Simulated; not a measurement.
# Ge4Ni2Tb2, PBE: a self-consistent calculation at fixed positions

Program: an electronic-structure code (development build), plane waves with its own PAW datasets. The cell is strained, with displaced atoms. It was generated, and needn't be a real material.

## Input

Lengths are in Å, energies in eV and positions fractional. Keys for the starting density, mixing and convergence are left out.

```yaml
crystal:
  lattice:
    - [4.012296, 2.6e-05, 1.5e-05]
    - [2.006096, -7.989098, 0.000108]
    - [-1.5e-05, 5.0e-05, -3.93732]
  atoms:
    - { symbol: Ge, position: [0.48538, 0.10467, 0.774661] }
    - { symbol: Ge, position: [0.513815, 0.897386, 0.274577] }
    - { symbol: Ge, position: [0.665469, 0.508911, 0.707277] }
    - { symbol: Ge, position: [0.216619, 0.507663, 0.303255] }
    - { symbol: Ni, position: [0.317234, 0.404717, 0.804177], spin: 2.0 }
    - { symbol: Ni, position: [0.68452, 0.641653, 0.26839], spin: -2.0 }
    - { symbol: Tb, position: [0.208459, 0.780759, 0.730647], spin: 6.0 }
    - { symbol: Tb, position: [0.862761, 0.219999, 0.289162], spin: -6.0 }
kpoints:
  mp_grid: { grid: [5, 3, 5], shift: [0.0, 0.0, 0.0] }
magnetization:
  spin_polarized: true
scf:
  occupations: { method: fermi_dirac, width: 0.0684 }
hamiltonian:
  pseudopotentials: { kind: paw }
  xc: pbe
basis:
  ecutwfc: 420
```

## Result

- Free energy: -48746.1346 eV per cell, -6093.2668 eV per atom (its zero depends on the PAW datasets)
- Energy extrapolated to zero smearing: -48746.0326 eV per cell
- Valence electrons: 130
- k-points at the start of the run: 38
- Spin: collinear
- Total spin moment of the cell: about 0.1 μB

Electrons near each atom are the smooth valence density's integral over a sphere (radii in Å: Ge 1.40, Ni 1.38, Tb 1.40). The spheres may overlap, only waves up to 11 Å⁻¹ are summed, and the values aren't ionic charges. The spin moments are the program's own, from other spheres that don't overlap.

| Atom | Electrons | Spin moment, μB |
|---|---|---|
| Ge 1 | 13.18 | 0.01 |
| Ge 2 | 13.57 | 0.00 |
| Ge 3 | 14.63 | 0.00 |
| Ge 4 | 13.98 | 0.00 |
| Ni 5 | 18.99 | 0.01 |
| Ni 6 | 18.79 | 0.00 |
| Tb 7 | 17.12 | 5.85 |
| Tb 8 | 16.87 | -5.85 |

Long-wave Fourier components of the smooth valence density, as its integral over the cell times exp(-iG·r), in electrons:

| h k l | d, Å | Re | Im |
|---|---|---|---|
| 0 1 0 | 7.989 | -23.8 | 4.92 |
| 0 2 0 | 3.995 | 4.53 | -3.01 |
| 0 0 1 | 3.937 | -8.33 | -0.18 |
| 1 0 0 | 3.892 | -25.1 | -4.15 |
| 1 1 0 | 3.892 | 0.71 | -3.30 |
| 0 1 -1 | 3.532 | -4.37 | -2.40 |
| 0 1 1 | 3.532 | 9.14 | -7.29 |
| 1 -1 0 | 3.205 | -4.71 | 9.03 |
| 1 2 0 | 3.205 | 11.3 | -7.45 |
| 0 2 -1 | 2.804 | 14.5 | -3.16 |
| 0 2 1 | 2.804 | -14.2 | 10.9 |
| 1 1 -1 | 2.768 | 18.5 | -3.43 |
| 1 0 -1 | 2.768 | -29.4 | 4.80 |
| 1 0 1 | 2.768 | 24.2 | -15.8 |

This state isn't known to be the ground state. An open f shell has many self-consistent states, and a run often ends in a higher one.
